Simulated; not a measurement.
# Na4SCoO2, r2SCAN: a self-consistent calculation at fixed positions

Program: an electronic-structure code (development build), plane waves with its own PAW datasets. The cell is a crystal's, with a point defect. It was generated, and needn't be a real material.

## Input

Lengths are in Å, energies in eV and positions fractional. Keys for the starting density, mixing and convergence are left out.

```yaml
crystal:
  lattice:
    - [4.45315, -0.091583, 0.069448]
    - [-0.091583, 4.411038, 0.012079]
    - [0.121677, 0.021163, 8.076797]
  atoms:
    - { symbol: Na, position: [0.025684, 0.995949, 0.498342] }
    - { symbol: S, position: [0.498553, 0.494572, 0.498258] }
    - { symbol: Na, position: [0.006531, 0.508118, 0.246682] }
    - { symbol: Na, position: [0.002669, 0.486208, 0.737462] }
    - { symbol: Na, position: [0.477686, 0.003675, 0.738496] }
    - { symbol: Co, position: [0.017371, 0.98091, 0.004516] }
    - { symbol: O, position: [0.019258, 0.007107, 0.216106] }
    - { symbol: O, position: [0.020164, 0.992696, 0.771759] }
kpoints:
  mp_grid: { grid: [4, 4, 3], shift: [0.0, 0.0, 0.0] }
magnetization:
  spin_polarized: false
scf:
  occupations: { method: gaussian, width: 0.0255 }
  lower_state_search: "off"
hamiltonian:
  pseudopotentials: { kind: paw }
  xc: r2scan
basis:
  ecutwfc: 500
```

## Result

- Free energy: -13130.8419 eV per cell, -1641.3552 eV per atom (its zero depends on the PAW datasets)
- Energy extrapolated to zero smearing: -13130.8367 eV per cell
- Valence electrons: 71
- k-points at the start of the run: 26
- Spin: not polarised

Electrons near each atom are the smooth valence density's integral over a sphere (radii in Å: Na 1.40, S 1.32, Co 1.39, O 0.95). The spheres may overlap, only waves up to 11 Å⁻¹ are summed, and the values aren't ionic charges.

| Atom | Electrons |
|---|---|
| Na 1 | 8.39 |
| S 2 | 5.24 |
| Na 3 | 8.39 |
| Na 4 | 8.47 |
| Na 5 | 8.51 |
| Co 6 | 17.13 |
| O 7 | 5.63 |
| O 8 | 5.67 |

Long-wave Fourier components of the smooth valence density, as its integral over the cell times exp(-iG·r), in electrons:

| h k l | d, Å | Re | Im |
|---|---|---|---|
| 0 0 1 | 8.074 | 3.01 | 7.82 |
| 1 0 0 | 4.449 | 35.9 | -5.69 |
| 0 1 0 | 4.408 | 20.9 | 1.35 |
| 0 0 2 | 4.037 | -6.28 | -3.94 |
| 1 0 1 | 3.948 | 13.4 | -7.96 |
| 0 1 1 | 3.879 | 12.9 | 8.64 |
| 0 1 -1 | 3.859 | 11.3 | -5.27 |
| 1 0 -1 | 3.847 | 11.5 | 6.98 |
| 1 -1 0 | 3.198 | 11.1 | -5.91 |
| 1 1 0 | 3.068 | 11.0 | -2.42 |
| 1 0 2 | 3.037 | 0.90 | -1.69 |
| 1 -1 1 | 2.991 | 5.99 | -8.51 |
| 0 1 2 | 2.986 | 14.4 | 1.09 |
| 0 1 -2 | 2.968 | 14.7 | 2.78 |

This state isn't known to be the ground state.
